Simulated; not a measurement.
# La6As8, PBE: a self-consistent calculation at fixed positions

Program: an electronic-structure code (development build), plane waves with its own PAW datasets. The cell is a known structure type with other elements put in, then strained and with its atoms displaced. It was generated, and needn't be a real material.

## Input

Lengths are in Å, energies in eV and positions fractional. Keys for the starting density, mixing and convergence are left out.

```yaml
crystal:
  lattice:
    - [-7.194881, -0.032055, 2.845515]
    - [0.06891, 0.009936, 5.859764]
    - [0.079476, 8.764385, 2.944675]
  atoms:
    - { symbol: La, position: [0.500622, 0.180877, 0.175389] }
    - { symbol: La, position: [0.520898, 0.804587, 0.843271] }
    - { symbol: La, position: [0.016702, 0.881089, 0.677709] }
    - { symbol: La, position: [0.972431, 0.560612, 0.342843] }
    - { symbol: As, position: [0.833647, 0.825259, 0.993173] }
    - { symbol: As, position: [0.172173, 0.701093, 0.984804] }
    - { symbol: As, position: [0.665767, 0.91876, 0.492434] }
    - { symbol: As, position: [0.322227, 0.07046, 0.503785] }
    - { symbol: As, position: [0.329499, 0.411329, 0.845287] }
    - { symbol: As, position: [0.672177, 0.596342, 0.13951] }
    - { symbol: As, position: [0.184715, 0.985017, 0.346606] }
    - { symbol: As, position: [0.841425, 0.526986, 0.655387] }
    - { symbol: La, position: [0.987259, 0.265166, 0.008797] }
    - { symbol: La, position: [0.48229, 0.518795, 0.492448] }
kpoints:
  mp_grid: { grid: [3, 4, 2], shift: [0.5, 0.0, 0.0] }
magnetization:
  spin_polarized: false
scf:
  occupations: { method: methfessel_paxton, width: 0.0363 }
  lower_state_search: "off"
hamiltonian:
  pseudopotentials: { kind: paw }
  xc: pbe
basis:
  ecutwfc: 420
```

## Result

- Free energy: -76362.0493 eV per cell, -5454.4321 eV per atom (its zero depends on the PAW datasets)
- Energy extrapolated to zero smearing: -76362.0490 eV per cell
- Valence electrons: 186
- k-points at the start of the run: 14
- Spin: not polarised

Electrons near each atom are the smooth valence density's integral over a sphere (radii in Å: La 1.40, As 1.40). The spheres may overlap, only waves up to 11 Å⁻¹ are summed, and the values aren't ionic charges.

| Atom | Electrons |
|---|---|
| La 1 | 8.24 |
| La 2 | 8.30 |
| La 3 | 8.31 |
| La 4 | 8.25 |
| As 5 | 14.46 |
| As 6 | 14.30 |
| As 7 | 14.31 |
| As 8 | 14.47 |
| As 9 | 14.19 |
| As 10 | 14.45 |
| As 11 | 14.41 |
| As 12 | 14.27 |
| La 13 | 8.26 |
| La 14 | 8.25 |

Long-wave Fourier components of the smooth valence density, as its integral over the cell times exp(-iG·r), in electrons:

| h k l | d, Å | Re | Im |
|---|---|---|---|
| 0 0 1 | 8.759 | 1.13 | 1.64 |
| 1 0 0 | 7.228 | 0.21 | -0.21 |
| 1 0 -1 | 5.603 | 8.73 | 0.38 |
| 1 0 1 | 5.547 | 12.5 | 6.87 |
| 0 1 1 | 5.235 | -28.6 | -1.45 |
| 0 1 0 | 5.215 | -0.66 | 30.2 |
| 1 1 0 | 5.149 | -24.4 | -3.64 |
| 1 1 1 | 5.147 | -0.77 | 21.6 |
| 0 0 2 | 4.380 | 32.9 | 4.94 |
| 0 1 2 | 4.008 | 19.5 | 27.7 |
| 0 1 -1 | 3.980 | -19.4 | 23.3 |
| 1 1 -1 | 3.961 | 27.8 | 22.2 |
| 1 1 2 | 3.957 | -22.4 | 16.6 |
| 1 0 -2 | 3.763 | -36.6 | 2.15 |

This state isn't known to be the ground state.
